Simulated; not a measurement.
# WCl4O, PBE: a self-consistent calculation at fixed positions

Program: an electronic-structure code (development build), plane waves with its own PAW datasets. The cell is a crystal's, with a point defect. It was generated, and needn't be a real material.

## Input

Lengths are in Å, energies in eV and positions fractional. Keys for the starting density, mixing and convergence are left out.

```yaml
crystal:
  lattice:
    - [-0.013266, 0.15368, 4.152779]
    - [4.13125, -4.24945, 1.899205]
    - [4.2236, 4.328533, -1.927365]
  atoms:
    - { symbol: W, position: [0.025982, 0.979826, 0.984549] }
    - { symbol: Cl, position: [0.542881, 0.005208, 0.007809] }
    - { symbol: Cl, position: [0.297262, 0.825191, 0.32304] }
    - { symbol: Cl, position: [0.105142, 0.663191, 0.77291] }
    - { symbol: Cl, position: [0.850395, 0.176079, 0.680434] }
    - { symbol: O, position: [0.038308, 0.316632, 0.218337] }
kpoints:
  mp_grid: { grid: [5, 3, 3], shift: [0.5, 0.0, 0.5] }
magnetization:
  spin_polarized: false
scf:
  occupations: { method: fermi_dirac }
  lower_state_search: "off"
hamiltonian:
  pseudopotentials: { kind: paw }
  xc: pbe
basis:
  ecutwfc: 420
```

## Result

- Free energy: -15267.9155 eV per cell, -2544.6526 eV per atom (its zero depends on the PAW datasets)
- Energy extrapolated to zero smearing: -15267.8322 eV per cell
- Valence electrons: 48
- k-points at the start of the run: 23
- Spin: not polarised

Electrons near each atom are the smooth valence density's integral over a sphere (radii in Å: W 1.40, Cl 1.28, O 0.95). The spheres may overlap, only waves up to 11 Å⁻¹ are summed, and the values aren't ionic charges.

| Atom | Electrons |
|---|---|
| W 1 | 13.05 |
| Cl 2 | 6.81 |
| Cl 3 | 6.21 |
| Cl 4 | 6.24 |
| Cl 5 | 6.25 |
| O 6 | 5.26 |

Long-wave Fourier components of the smooth valence density, as the integral over the cell of the density times exp(-iG·r), in electrons:

| h k l | d, Å | Re | Im |
|---|---|---|---|
| 0 0 1 | 6.088 | 14.1 | 1.08 |
| 0 1 0 | 5.974 | 17.0 | 1.07 |
| 0 1 -1 | 4.356 | 12.8 | 0.38 |
| 0 1 1 | 4.177 | 10.4 | 0.98 |
| 1 0 0 | 3.855 | 14.5 | -4.95 |
| 1 0 -1 | 3.724 | 10.8 | -3.82 |
| 1 1 0 | 3.701 | 9.65 | -2.32 |
| 1 1 -1 | 3.639 | 10.9 | -3.13 |
| 0 0 2 | 3.044 | -1.31 | 0.59 |
| 0 2 0 | 2.987 | 1.82 | 1.85 |
| 1 0 1 | 2.931 | 0.29 | 1.62 |
| 1 -1 0 | 2.916 | -5.09 | 4.16 |
| 1 1 1 | 2.835 | -6.84 | 6.21 |
| 1 -1 -1 | 2.831 | 2.35 | -1.48 |

This state isn't known to be the ground state.
